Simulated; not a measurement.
# PbOsPd2, a composed functional: a self-consistent calculation at fixed positions

Program: an electronic-structure code (development build), plane waves with its own PAW datasets. The cell is a known structure type with other elements put in, then strained and with its atoms displaced. It was generated, and needn't be a real material.

## Input

Lengths are in Å, energies in eV and positions fractional. Keys for the starting density, mixing and convergence are left out.

```yaml
crystal:
  lattice:
    - [-0.027857, 3.31277, 3.343608]
    - [3.138028, 0.129626, 3.186125]
    - [3.202649, 3.219908, 0.065005]
  atoms:
    - { symbol: Pb, position: [0.976612, 0.969633, 0.042039] }
    - { symbol: Os, position: [0.562078, 0.50427, 0.446133], spin: 2.0 }
    - { symbol: Pd, position: [0.268313, 0.254453, 0.271706], spin: 1.0 }
    - { symbol: Pd, position: [0.783332, 0.742634, 0.734635], spin: 1.0 }
kpoints:
  mp_grid: { grid: [5, 5, 5], shift: [0, 0, 0] }
magnetization:
  spin_polarized: true
scf:
  occupations: { method: fermi_dirac }
hamiltonian:
  pseudopotentials: { kind: paw }
  xc:
    exchange: pbe
    correlation: pbe
    exx: { coeff: 0.39, omega: 0.217 }
basis:
  ecutwfc: 420
```

## Result

- Free energy: -37250.3958 eV per cell, -9312.5990 eV per atom (its zero depends on the PAW datasets)
- Energy extrapolated to zero smearing: -37250.3758 eV per cell
- Valence electrons: 66
- k-points at the start of the run: 63
- Spin: collinear
- Total spin moment of the cell: about 2.9 μB

Electrons near each atom are the smooth valence density's integral over a sphere (radii in Å: Pb 1.40, Os 1.40, Pd 1.40). The spheres may overlap, only waves up to 11 Å⁻¹ are summed, and the values aren't ionic charges. The spin moments are the program's own, from other spheres that don't overlap.

| Atom | Electrons | Spin moment, μB |
|---|---|---|
| Pb 1 | 12.30 | -0.01 |
| Os 2 | 14.62 | 2.26 |
| Pd 3 | 17.61 | 0.21 |
| Pd 4 | 17.63 | 0.22 |

Long-wave Fourier components of the smooth valence density, as its integral over the cell times exp(-iG·r), in electrons:

| h k l | d, Å | Re | Im |
|---|---|---|---|
| 1 0 0 | 3.806 | 0.17 | 5.35 |
| 1 1 1 | 3.763 | 1.02 | 1.03 |
| 0 0 1 | 3.664 | -4.61 | -5.85 |
| 0 1 0 | 3.566 | -2.92 | 1.94 |
| 1 1 0 | 3.225 | -8.03 | 2.49 |
| 1 0 1 | 3.196 | -6.60 | 3.02 |
| 0 1 1 | 3.183 | -7.21 | 2.66 |
| 2 1 1 | 2.353 | 28.8 | -7.90 |
| 1 0 -1 | 2.300 | 27.2 | -4.69 |
| 1 1 2 | 2.270 | 28.2 | -2.66 |
| 1 -1 0 | 2.241 | 28.0 | -5.38 |
| 1 2 1 | 2.233 | 28.0 | -2.12 |
| 0 1 -1 | 2.195 | 26.9 | 0.52 |
| 2 1 0 | 1.993 | -0.53 | 5.98 |

This state isn't known to be the ground state.
